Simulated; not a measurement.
# Gd2Zn6Ga3, PBEsol +U: a self-consistent calculation at fixed positions

Program: an electronic-structure code (development build), plane waves with its own PAW datasets. The cell is a known structure type with other elements put in, at an estimated volume. It was generated, and needn't be a real material.

## Input

Lengths are in Å, energies in eV and positions fractional. Keys for the starting density, mixing and convergence are left out.

```yaml
crystal:
  lattice:
    - [3.832597, 6.638253, 0.0]
    - [-3.832597, 6.638253, 0.0]
    - [0.0, 0.0, 4.06733]
  atoms:
    - { symbol: Gd, position: [0.3333, 0.3334, 0.0] }
    - { symbol: Gd, position: [0.6667, 0.6666, 0.0] }
    - { symbol: Zn, position: [0.7128, 0.2872, 0.5] }
    - { symbol: Zn, position: [0.2872, 0.0, 0.5] }
    - { symbol: Zn, position: [0.0, 0.7128, 0.5] }
    - { symbol: Ga, position: [0.3871, 0.6129, 0.5] }
    - { symbol: Ga, position: [0.6129, 0.0, 0.5] }
    - { symbol: Ga, position: [0.0, 0.3871, 0.5] }
    - { symbol: Zn, position: [0.1916, 0.8084, 0.0] }
    - { symbol: Zn, position: [0.8084, 0.0, 0.0] }
    - { symbol: Zn, position: [0.0, 0.1916, 0.0] }
kpoints:
  mp_grid: { grid: [3, 3, 5], shift: [0.0, 0.0, 0.5] }
magnetization:
  spin_polarized: false
scf:
  occupations: { method: gaussian, width: 0.0583 }
hamiltonian:
  pseudopotentials: { kind: paw }
  xc: pbesol
  hubbard:
    projectors: all-electron-ortho-atomic
    sites: [{ species: Ga, l: d, u_eff: 7.68 }]
basis:
  ecutwfc: 420
```

## Result

- Free energy: -49359.7510 eV per cell, -4487.2501 eV per atom (its zero depends on the PAW datasets)
- Energy extrapolated to zero smearing: -49359.6216 eV per cell
- Valence electrons: 147
- k-points at the start of the run: 12
- Spin: not polarised

Electrons near each atom are the smooth valence density's integral over a sphere (radii in Å: Gd 1.40, Zn 1.40, Ga 1.40). The spheres may overlap, only waves up to 11 Å⁻¹ are summed, and the values aren't ionic charges.

| Atom | Electrons |
|---|---|
| Gd 1 | 15.83 |
| Gd 2 | 15.83 |
| Zn 3 | 11.25 |
| Zn 4 | 11.25 |
| Zn 5 | 11.25 |
| Ga 6 | 12.20 |
| Ga 7 | 12.20 |
| Ga 8 | 12.20 |
| Zn 9 | 11.41 |
| Zn 10 | 11.41 |
| Zn 11 | 11.41 |

Eigenvalues of the Hubbard occupation matrices (for one spin):

- Ga 6 3d: 1.00 1.00 1.00 1.00 1.00
- Ga 7 3d: 1.00 1.00 1.00 1.00 1.00
- Ga 8 3d: 1.00 1.00 1.00 1.00 1.00

Long-wave Fourier components of the smooth valence density, as its integral over the cell times exp(-iG·r), in electrons:

| h k l | d, Å | Re | Im |
|---|---|---|---|
| 1 0 0 | 6.638 | 2.91 | 0.00 |
| 1 1 0 | 6.638 | 2.91 | 0.00 |
| 0 1 0 | 6.638 | 2.89 | 0.00 |
| 0 0 1 | 4.067 | -5.45 | 0.00 |
| 2 1 0 | 3.833 | -1.98 | -12.1 |
| 1 -1 0 | 3.833 | -1.98 | 12.1 |
| 1 2 0 | 3.833 | -1.98 | 12.1 |
| 1 0 1 | 3.468 | 4.08 | 0.00 |
| 1 0 -1 | 3.468 | 4.08 | 0.00 |
| 1 1 1 | 3.468 | 4.08 | 0.00 |
| 1 1 -1 | 3.468 | 4.08 | 0.00 |
| 0 1 1 | 3.468 | 4.07 | 0.00 |
| 0 1 -1 | 3.468 | 4.07 | 0.00 |
| 2 0 0 | 3.319 | -10.1 | 0.00 |

This state isn't known to be the ground state.
